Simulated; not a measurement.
# Al2F6, a composed functional: a self-consistent calculation at fixed positions

Program: an electronic-structure code (development build), plane waves with its own PAW datasets. The cell matches entry 1535571 of the Crystallography Open Database, at 0.996 times its volume per atom.

## Input

Lengths are in Å, energies in eV and positions fractional. Keys for the starting density, mixing and convergence are left out.

```yaml
crystal:
  lattice:
    - [2.45920234, 1.41982062, 4.14333703]
    - [-2.45920234, 1.41982062, 4.14333703]
    - [0.0, -2.83964125, 4.14333703]
  atoms:
    - { symbol: Al, position: [0.0, 0.0, 0.0] }
    - { symbol: F, position: [0.1752, 0.3241, 0.7497] }
    - { symbol: F, position: [0.7497, 0.1752, 0.3241] }
    - { symbol: F, position: [0.3241, 0.7497, 0.1752] }
    - { symbol: F, position: [0.8248, 0.6759, 0.2503] }
    - { symbol: F, position: [0.2503, 0.8248, 0.6759] }
    - { symbol: F, position: [0.6759, 0.2503, 0.8248] }
    - { symbol: Al, position: [0.5, 0.5, 0.5] }
kpoints:
  mp_grid: { grid: [5, 5, 5], shift: [0.5, 0.5, 0.5] }
magnetization:
  spin_polarized: false
scf:
  occupations: { method: fermi_dirac, width: 0.0591 }
  lower_state_search: "off"
hamiltonian:
  pseudopotentials: { kind: paw }
  xc:
    exchange: { pbe: { weight: 1.0, kappa: 0.88, mu: 0.1753 } }
    correlation: pbe
basis:
  ecutwfc: 420
```

## Result

- Free energy: -5900.2252 eV per cell, -737.5282 eV per atom (its zero depends on the PAW datasets)
- Energy extrapolated to zero smearing: -5900.2252 eV per cell
- Valence electrons: 48
- k-points at the start of the run: 23
- Spin: not polarised

Electrons near each atom are the smooth valence density's integral over a sphere (radii in Å: Al 1.40, F 0.96). The spheres may overlap, only waves up to 11 Å⁻¹ are summed, and the values aren't ionic charges.

| Atom | Electrons |
|---|---|
| Al 1 | 4.86 |
| F 2 | 6.83 |
| F 3 | 6.83 |
| F 4 | 6.83 |
| F 5 | 6.83 |
| F 6 | 6.83 |
| F 7 | 6.83 |
| Al 8 | 4.77 |

Long-wave Fourier components of the smooth valence density, as the integral over the cell of the density times exp(-iG·r), in electrons:

| h k l | d, Å | Re | Im |
|---|---|---|---|
| 1 1 1 | 4.143 | 0.24 | 0.00 |
| 0 1 0 | 4.029 | 0.03 | 0.00 |
| 0 0 1 | 4.029 | 0.03 | 0.00 |
| 1 0 0 | 4.029 | 0.03 | 0.00 |
| 0 1 1 | 3.514 | 10.6 | 0.00 |
| 1 1 0 | 3.514 | 10.6 | 0.00 |
| 1 0 1 | 3.514 | 10.6 | 0.00 |
| 1 2 1 | 2.510 | -7.51 | 0.00 |
| 2 1 1 | 2.510 | -7.51 | 0.00 |
| 1 1 2 | 2.510 | -7.51 | 0.00 |
| 1 -1 0 | 2.459 | -11.4 | 0.00 |
| 0 1 -1 | 2.459 | -11.4 | 0.00 |
| 1 0 -1 | 2.459 | -11.4 | 0.00 |
| 2 2 1 | 2.147 | 0.07 | 0.00 |

This state isn't known to be the ground state.
